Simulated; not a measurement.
# HfLi2P6, PBE: a self-consistent calculation at fixed positions

Program: an electronic-structure code (development build), plane waves with its own PAW datasets. The cell is a known structure type with other elements put in, then strained and with its atoms displaced. It was generated, and needn't be a real material.

## Input

Lengths are in Å, energies in eV and positions fractional. Keys for the starting density, mixing and convergence are left out.

```yaml
crystal:
  lattice:
    - [2.582871, 4.67004, -0.072007]
    - [-2.930207, 4.870575, -0.094551]
    - [0.021049, -0.089785, 5.121635]
  atoms:
    - { symbol: Hf, position: [0.027802, 0.996242, 0.026288] }
    - { symbol: Li, position: [0.333641, 0.31346, 0.459565] }
    - { symbol: Li, position: [0.641154, 0.68286, 0.489947] }
    - { symbol: P, position: [0.9581, 0.352138, 0.276636] }
    - { symbol: P, position: [0.666854, 0.006557, 0.25195] }
    - { symbol: P, position: [0.303345, 0.648299, 0.264786] }
    - { symbol: P, position: [0.638792, 0.330455, 0.743756] }
    - { symbol: P, position: [0.297126, 0.018813, 0.719283] }
    - { symbol: P, position: [0.00289, 0.685267, 0.766295] }
kpoints:
  mp_grid: { grid: [4, 4, 4], shift: [0.0, 0.5, 0.5] }
magnetization:
  spin_polarized: false
scf:
  occupations: { method: fermi_dirac }
  lower_state_search: "off"
hamiltonian:
  pseudopotentials: { kind: paw }
  xc: pbe
basis:
  ecutwfc: 420
```

## Result

- Free energy: -20656.7673 eV per cell, -2295.1964 eV per atom (its zero depends on the PAW datasets)
- Energy extrapolated to zero smearing: -20656.6878 eV per cell
- Valence electrons: 62
- k-points at the start of the run: 32
- Spin: not polarised

Electrons near each atom are the smooth valence density's integral over a sphere (radii in Å: Hf 1.40, Li 1.40, P 1.39). The spheres may overlap, only waves up to 11 Å⁻¹ are summed, and the values aren't ionic charges.

| Atom | Electrons |
|---|---|
| Hf 1 | 25.46 |
| Li 2 | 4.44 |
| Li 3 | 4.05 |
| P 4 | 4.63 |
| P 5 | 4.53 |
| P 6 | 4.71 |
| P 7 | 4.26 |
| P 8 | 4.58 |
| P 9 | 4.45 |

Long-wave Fourier components of the smooth valence density, as its integral over the cell times exp(-iG·r), in electrons:

| h k l | d, Å | Re | Im |
|---|---|---|---|
| 0 0 1 | 5.119 | 15.7 | -4.54 |
| 0 1 0 | 4.920 | 19.9 | 0.10 |
| 1 1 0 | 4.759 | 20.1 | -2.02 |
| 1 0 0 | 4.620 | 19.3 | -4.08 |
| 0 1 -1 | 3.590 | 21.0 | 3.15 |
| 1 1 -1 | 3.547 | 21.0 | 0.87 |
| 0 1 1 | 3.506 | 20.3 | -1.24 |
| 1 0 -1 | 3.450 | 21.1 | 0.21 |
| 1 1 1 | 3.427 | 20.7 | -4.26 |
| 1 0 1 | 3.410 | 20.9 | -5.54 |
| 1 2 0 | 2.839 | 15.5 | -1.90 |
| 1 -1 0 | 2.751 | 15.9 | -3.72 |
| 2 1 0 | 2.666 | 15.6 | -5.37 |
| 0 0 2 | 2.560 | 11.4 | -3.59 |

This state isn't known to be the ground state.
